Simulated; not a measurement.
# Au4Sb8, a composed functional: a self-consistent calculation at fixed positions

Program: an electronic-structure code (development build), plane waves with its own PAW datasets. The cell matches entry 1510289 of the Crystallography Open Database, at 0.992 times its volume per atom.

## Input

Lengths are in Å, energies in eV and positions fractional. Keys for the starting density, mixing and convergence are left out.

```yaml
crystal:
  lattice:
    - [6.643182, 0.0, 0.0]
    - [0.0, 6.643182, 0.0]
    - [0.0, 0.0, 6.643182]
  atoms:
    - { symbol: Au, position: [0.0, 0.0, 0.0] }
    - { symbol: Au, position: [0.5, 0.0, 0.5] }
    - { symbol: Au, position: [0.5, 0.5, 0.0] }
    - { symbol: Au, position: [0.0, 0.5, 0.5] }
    - { symbol: Sb, position: [0.375, 0.375, 0.375] }
    - { symbol: Sb, position: [0.125, 0.625, 0.875] }
    - { symbol: Sb, position: [0.875, 0.125, 0.625] }
    - { symbol: Sb, position: [0.625, 0.875, 0.125] }
    - { symbol: Sb, position: [0.625, 0.625, 0.625] }
    - { symbol: Sb, position: [0.875, 0.375, 0.125] }
    - { symbol: Sb, position: [0.125, 0.875, 0.375] }
    - { symbol: Sb, position: [0.375, 0.125, 0.875] }
kpoints:
  mp_grid: { grid: [3, 3, 3], shift: [0.5, 0.5, 0.5] }
magnetization:
  spin_polarized: false
scf:
  occupations: { method: fermi_dirac }
  lower_state_search: "off"
hamiltonian:
  pseudopotentials: { kind: paw }
  xc:
    exchange: { pbe: { weight: 1.0, kappa: 1.047, mu: 0.1327 } }
    correlation: { pbe: { weight: 1.0, beta: 0.0578 } }
basis:
  ecutwfc: 420
```

## Result

- Free energy: -103362.9082 eV per cell, -8613.5757 eV per atom (its zero depends on the PAW datasets)
- Energy extrapolated to zero smearing: -103362.7740 eV per cell
- Valence electrons: 196
- k-points at the start of the run: 4
- Spin: not polarised

Electrons near each atom are the smooth valence density's integral over a sphere (radii in Å: Au 1.40, Sb 1.40). The spheres may overlap, only waves up to 11 Å⁻¹ are summed, and the values aren't ionic charges.

| Atom | Electrons |
|---|---|
| Au 1 | 17.99 |
| Au 2 | 17.99 |
| Au 3 | 17.99 |
| Au 4 | 17.99 |
| Sb 5 | 13.09 |
| Sb 6 | 13.09 |
| Sb 7 | 13.09 |
| Sb 8 | 13.09 |
| Sb 9 | 13.09 |
| Sb 10 | 13.09 |
| Sb 11 | 13.09 |
| Sb 12 | 13.09 |

Long-wave Fourier components of the smooth valence density, as its integral over the cell times exp(-iG·r), in electrons:

| h k l | d, Å | Re | Im |
|---|---|---|---|
| 1 1 1 | 3.835 | 26.0 | 0.00 |
| 1 1 -1 | 3.835 | 26.0 | 0.00 |
| 1 -1 1 | 3.835 | 26.0 | 0.00 |
| 1 -1 -1 | 3.835 | 26.0 | 0.00 |
| 0 0 2 | 3.322 | 50.8 | 0.00 |
| 0 2 0 | 3.322 | 50.8 | 0.00 |
| 2 0 0 | 3.322 | 50.8 | 0.00 |
| 0 2 1 | 2.971 | 49.5 | 0.00 |
| 0 2 -1 | 2.971 | -49.5 | 0.00 |
| 1 0 2 | 2.971 | 49.5 | 0.00 |
| 1 0 -2 | 2.971 | -49.5 | 0.00 |
| 2 1 0 | 2.971 | 49.5 | 0.00 |
| 2 -1 0 | 2.971 | -49.5 | 0.00 |
| 1 2 1 | 2.712 | -32.3 | 0.00 |

This state isn't known to be the ground state.
